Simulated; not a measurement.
# Sr2Pd6O8, r2SCAN: a self-consistent calculation at fixed positions

Program: an electronic-structure code (development build), plane waves with its own PAW datasets. The cell is a crystal's, with a point defect. It was generated, and needn't be a real material.

## Input

Lengths are in Å, energies in eV and positions fractional. Keys for the starting density, mixing and convergence are left out.

```yaml
crystal:
  lattice:
    - [5.808957, -0.022029, 0.04612]
    - [-0.022029, 5.830359, 0.008119]
    - [0.04612, 0.008119, 5.967539]
  atoms:
    - { symbol: Sr, position: [0.992835, 0.984609, 0.967548] }
    - { symbol: Sr, position: [0.47609, 0.507652, 0.507089] }
    - { symbol: Pd, position: [0.283291, 0.978148, 0.486385] }
    - { symbol: Pd, position: [0.539313, 0.763485, 0.000684] }
    - { symbol: Pd, position: [0.760777, 0.022674, 0.495999] }
    - { symbol: Pd, position: [0.513539, 0.245068, 0.017149] }
    - { symbol: O, position: [0.026214, 0.521422, 0.734094] }
    - { symbol: Pd, position: [0.988631, 0.485496, 0.266549] }
    - { symbol: O, position: [0.23628, 0.249741, 0.23117] }
    - { symbol: O, position: [0.227435, 0.771043, 0.758913] }
    - { symbol: O, position: [0.73041, 0.754798, 0.226789] }
    - { symbol: O, position: [0.761937, 0.259853, 0.765138] }
    - { symbol: O, position: [0.757494, 0.721073, 0.73218] }
    - { symbol: O, position: [0.689309, 0.221358, 0.23436] }
    - { symbol: O, position: [0.226417, 0.26026, 0.770385] }
    - { symbol: Pd, position: [0.249549, 0.74616, 0.213338] }
kpoints:
  mp_grid: { grid: [3, 3, 3], shift: [0.0, 0.5, 0.0] }
magnetization:
  spin_polarized: false
scf:
  occupations: { method: gaussian, width: 0.0357 }
  lower_state_search: "off"
hamiltonian:
  pseudopotentials: { kind: paw }
  xc: r2scan
total_charge: -1
basis:
  ecutwfc: 500
```

## Result

- Free energy: -53542.5065 eV per cell, -3346.4067 eV per atom (its zero depends on the PAW datasets)
- Energy extrapolated to zero smearing: -53542.5044 eV per cell
- Valence electrons: 177
- k-points at the start of the run: 14
- Spin: not polarised

Electrons near each atom are the smooth valence density's integral over a sphere (radii in Å: Sr 1.40, Pd 1.40, O 0.95). The spheres may overlap, only waves up to 11 Å⁻¹ are summed, and the values aren't ionic charges.

| Atom | Electrons |
|---|---|
| Sr 1 | 8.44 |
| Sr 2 | 8.25 |
| Pd 3 | 17.72 |
| Pd 4 | 18.36 |
| Pd 5 | 17.37 |
| Pd 6 | 18.20 |
| O 7 | 5.25 |
| Pd 8 | 17.66 |
| O 9 | 5.69 |
| O 10 | 5.61 |
| O 11 | 5.81 |
| O 12 | 5.58 |
| O 13 | 5.59 |
| O 14 | 5.94 |
| O 15 | 5.54 |
| Pd 16 | 18.62 |

Long-wave Fourier components of the smooth valence density, as its integral over the cell times exp(-iG·r), in electrons:

| h k l | d, Å | Re | Im |
|---|---|---|---|
| 0 0 1 | 5.967 | 4.18 | -21.8 |
| 0 1 0 | 5.830 | 11.7 | 10.5 |
| 1 0 0 | 5.808 | -11.8 | -5.73 |
| 1 0 1 | 4.195 | -23.2 | -0.15 |
| 0 1 1 | 4.176 | -6.03 | 8.67 |
| 0 1 -1 | 4.164 | -17.1 | -4.89 |
| 1 -1 0 | 4.130 | -20.7 | 1.22 |
| 1 0 -1 | 4.130 | -6.88 | 3.94 |
| 1 1 0 | 4.099 | 0.17 | 1.53 |
| 1 -1 1 | 3.411 | 4.80 | 15.7 |
| 1 1 1 | 3.400 | -0.26 | 3.52 |
| 1 -1 -1 | 3.382 | 5.00 | -19.2 |
| 1 1 -1 | 3.358 | -1.48 | -1.13 |
| 0 0 2 | 2.983 | -1.25 | -3.87 |

This state isn't known to be the ground state.
